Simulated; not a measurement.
# MnGa, a composed functional: a self-consistent calculation at fixed positions

Program: an electronic-structure code (development build), plane waves with its own PAW datasets. The cell is a known structure type with other elements put in, then strained and with its atoms displaced. It was generated, and needn't be a real material.

## Input

Lengths are in Å, energies in eV and positions fractional. Keys for the starting density, mixing and convergence are left out.

```yaml
crystal:
  lattice:
    - [0.026853, 2.530128, 2.529762]
    - [2.566272, 0.008308, 2.548306]
    - [2.589811, 2.572212, -0.015231]
  atoms:
    - { symbol: Mn, position: [0.525239, 0.516713, 0.497642] }
    - { symbol: Ga, position: [0.011871, 0.994895, 0.995063] }
kpoints:
  mp_grid: { grid: [6, 6, 6], shift: [0.5, 0.0, 0.0] }
magnetization:
  spin_polarized: false
scf:
  occupations: { method: fermi_dirac }
  lower_state_search: "off"
hamiltonian:
  pseudopotentials: { kind: paw }
  xc: { exchange: r2scan, correlation: pbesol }
basis:
  ecutwfc: 500
```

## Result

- Free energy: -7700.9477 eV per cell, -3850.4738 eV per atom (its zero depends on the PAW datasets)
- Energy extrapolated to zero smearing: -7700.8608 eV per cell
- Valence electrons: 28
- k-points at the start of the run: 108
- Spin: not polarised

Electrons near each atom are the smooth valence density's integral over a sphere (radii in Å: Mn 1.40, Ga 1.40). The spheres may overlap, only waves up to 11 Å⁻¹ are summed, and the values aren't ionic charges.

| Atom | Electrons |
|---|---|
| Mn 1 | 14.37 |
| Ga 2 | 12.19 |

Long-wave Fourier components of the smooth valence density, as the integral over the cell of the density times exp(-iG·r), in electrons:

| h k l | d, Å | Re | Im |
|---|---|---|---|
| 0 0 1 | 2.979 | -1.31 | 0.13 |
| 1 1 1 | 2.955 | -0.97 | 2.46 |
| 0 1 0 | 2.942 | -1.23 | 1.38 |
| 1 0 0 | 2.914 | -1.16 | 0.96 |
| 0 1 1 | 2.564 | 17.5 | -0.32 |
| 1 1 0 | 2.546 | 17.2 | -2.77 |
| 1 0 1 | 2.546 | 17.4 | -1.69 |
| 1 1 2 | 1.825 | 13.1 | -1.46 |
| 0 1 -1 | 1.813 | 13.1 | -0.80 |
| 1 2 1 | 1.808 | 12.7 | -2.21 |
| 1 0 -1 | 1.806 | 13.0 | -1.83 |
| 1 -1 0 | 1.789 | 13.0 | -1.03 |
| 2 1 1 | 1.789 | 12.4 | -3.19 |
| 0 1 2 | 1.554 | -0.01 | 0.93 |

This state isn't known to be the ground state. Spin polarisation was switched off, and a magnetic state may lie much lower.
